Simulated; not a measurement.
# YbNi2Ge2, r2SCAN +U: a self-consistent calculation at fixed positions

Program: an electronic-structure code (development build), plane waves with its own PAW datasets. The cell is strained, with displaced atoms. It was generated, and needn't be a real material.

## Input

Lengths are in Å, energies in eV and positions fractional. Keys for the starting density, mixing and convergence are left out.

```yaml
crystal:
  lattice:
    - [-0.011103, 4.008655, -0.01578]
    - [3.961772, -0.011103, 0.008237]
    - [1.965316, 2.017969, -4.8476]
  atoms:
    - { symbol: Yb, position: [0.030543, 0.000631, 0.993339], spin: 1.0 }
    - { symbol: Ni, position: [0.750431, 0.27493, 0.513337], spin: -2.0 }
    - { symbol: Ni, position: [0.201158, 0.720313, 0.530295], spin: 2.0 }
    - { symbol: Ge, position: [0.398682, 0.394487, 0.246497] }
    - { symbol: Ge, position: [0.657548, 0.633491, 0.773157] }
kpoints:
  mp_grid: { grid: [5, 5, 4], shift: [0.5, 0.0, 0.5] }
magnetization:
  spin_polarized: true
scf:
  occupations: { method: fermi_dirac }
hamiltonian:
  pseudopotentials: { kind: paw }
  xc: r2scan
  hubbard:
    projectors: all-electron-ortho-atomic
    sites:
      - { species: Ni, l: d, u_eff: 2.16 }
      - { species: Yb, l: f, u_eff: 5.02 }
basis:
  ecutwfc: 500
```

## Result

- Free energy: -34101.9158 eV per cell, -6820.3832 eV per atom (its zero depends on the PAW datasets)
- Energy extrapolated to zero smearing: -34101.8778 eV per cell
- Valence electrons: 88
- k-points at the start of the run: 50
- Spin: collinear
- Total spin moment of the cell: about -1.0 μB

Electrons near each atom are the smooth valence density's integral over a sphere (radii in Å: Yb 1.40, Ni 1.38, Ge 1.40). The spheres may overlap, only waves up to 11 Å⁻¹ are summed, and the values aren't ionic charges. The spin moments are the program's own, from other spheres that don't overlap.

| Atom | Electrons | Spin moment, μB |
|---|---|---|
| Yb 1 | 22.20 | -0.01 |
| Ni 2 | 17.86 | -0.49 |
| Ni 3 | 18.08 | -0.42 |
| Ge 4 | 13.35 | -0.02 |
| Ge 5 | 13.67 | -0.01 |

Long-wave Fourier components of the smooth valence density, as the integral over the cell of the density times exp(-iG·r), in electrons:

| h k l | d, Å | Re | Im |
|---|---|---|---|
| 0 0 1 | 4.844 | -9.48 | 5.12 |
| 1 0 1 | 3.714 | -1.22 | 1.19 |
| 1 0 0 | 3.694 | 8.04 | -0.21 |
| 0 1 0 | 3.672 | -2.42 | 1.25 |
| 0 1 1 | 3.662 | 6.06 | 2.64 |
| 1 -1 0 | 2.826 | 7.94 | -8.30 |
| 1 1 1 | 2.810 | 7.81 | -9.21 |
| 1 0 2 | 2.524 | 25.1 | -4.62 |
| 0 1 -1 | 2.508 | 30.8 | -0.12 |
| 1 0 -1 | 2.505 | 20.8 | -6.21 |
| 0 1 2 | 2.498 | 23.2 | -0.61 |
| 1 -1 1 | 2.450 | 41.0 | -2.44 |
| 1 1 2 | 2.433 | 40.3 | -5.14 |
| 1 -1 -1 | 2.432 | 37.7 | 3.34 |

This state isn't known to be the ground state.
